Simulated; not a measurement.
# Pt2Au4, r2SCAN with spin-orbit coupling: a self-consistent calculation at fixed positions

Program: an electronic-structure code (development build), plane waves with its own PAW datasets. The cell is a known structure type with other elements put in, at an estimated volume. It was generated, and needn't be a real material.

## Input

Lengths are in Å, energies in eV and positions fractional. Keys for the starting density, mixing and convergence are left out.

```yaml
crystal:
  lattice:
    - [0.0, 4.845814, 0.0]
    - [0.0, -2.422907, 4.471132]
    - [4.212996, 2.422907, 0.0]
  atoms:
    - { symbol: Pt, position: [0.0, 0.0, 0.0] }
    - { symbol: Pt, position: [0.25, 0.5, 0.5] }
    - { symbol: Au, position: [0.67, 0.0, 0.66] }
    - { symbol: Au, position: [0.33, 0.0, 0.34] }
    - { symbol: Au, position: [0.58, 0.5, 0.84] }
    - { symbol: Au, position: [0.92, 0.5, 0.16] }
kpoints:
  mp_grid: { grid: [5, 4, 4], shift: [0.0, 0.0, 0.5] }
magnetization:
  noncollinear: true
  spin_orbit: true
scf:
  occupations: { method: fermi_dirac }
hamiltonian:
  pseudopotentials: { kind: paw_fr }
  xc: r2scan
basis:
  ecutwfc: 500
```

## Result

- Free energy: -77576.4541 eV per cell, -12929.4090 eV per atom (its zero depends on the PAW datasets)
- Energy extrapolated to zero smearing: -77576.4242 eV per cell
- Valence electrons: 112
- k-points at the start of the run: 40
- Spin: spinor wavefunctions, with every site's spin moment under 0.01 μB

Electrons near each atom are the smooth valence density's integral over a sphere (radii in Å: Pt 1.40, Au 1.40). The spheres may overlap, only waves up to 11 Å⁻¹ are summed, and the values aren't ionic charges.

| Atom | Electrons |
|---|---|
| Pt 1 | 17.19 |
| Pt 2 | 17.19 |
| Au 3 | 18.15 |
| Au 4 | 18.15 |
| Au 5 | 18.15 |
| Au 6 | 18.15 |

Long-wave Fourier components of the smooth valence density, as its integral over the cell times exp(-iG·r), in electrons:

| h k l | d, Å | Re | Im |
|---|---|---|---|
| 1 0 0 | 3.802 | -0.35 | 0.35 |
| 1 0 1 | 3.802 | -0.35 | -0.35 |
| 1 -1 0 | 3.802 | -0.36 | -0.36 |
| 1 -1 1 | 3.802 | -0.36 | 0.36 |
| 0 1 1 | 3.066 | -3.37 | 0.00 |
| 0 1 -1 | 3.066 | -3.37 | 0.00 |
| 1 1 0 | 2.431 | -0.41 | -0.41 |
| 1 1 1 | 2.431 | -0.41 | 0.41 |
| 1 -2 0 | 2.431 | -0.41 | 0.41 |
| 1 -2 1 | 2.431 | -0.41 | -0.41 |
| 1 0 2 | 2.345 | 26.1 | -26.1 |
| 1 0 -1 | 2.345 | 26.1 | 26.1 |
| 1 -1 2 | 2.345 | 26.1 | 26.1 |
| 1 -1 -1 | 2.345 | 26.1 | -26.1 |

This state isn't known to be the ground state.
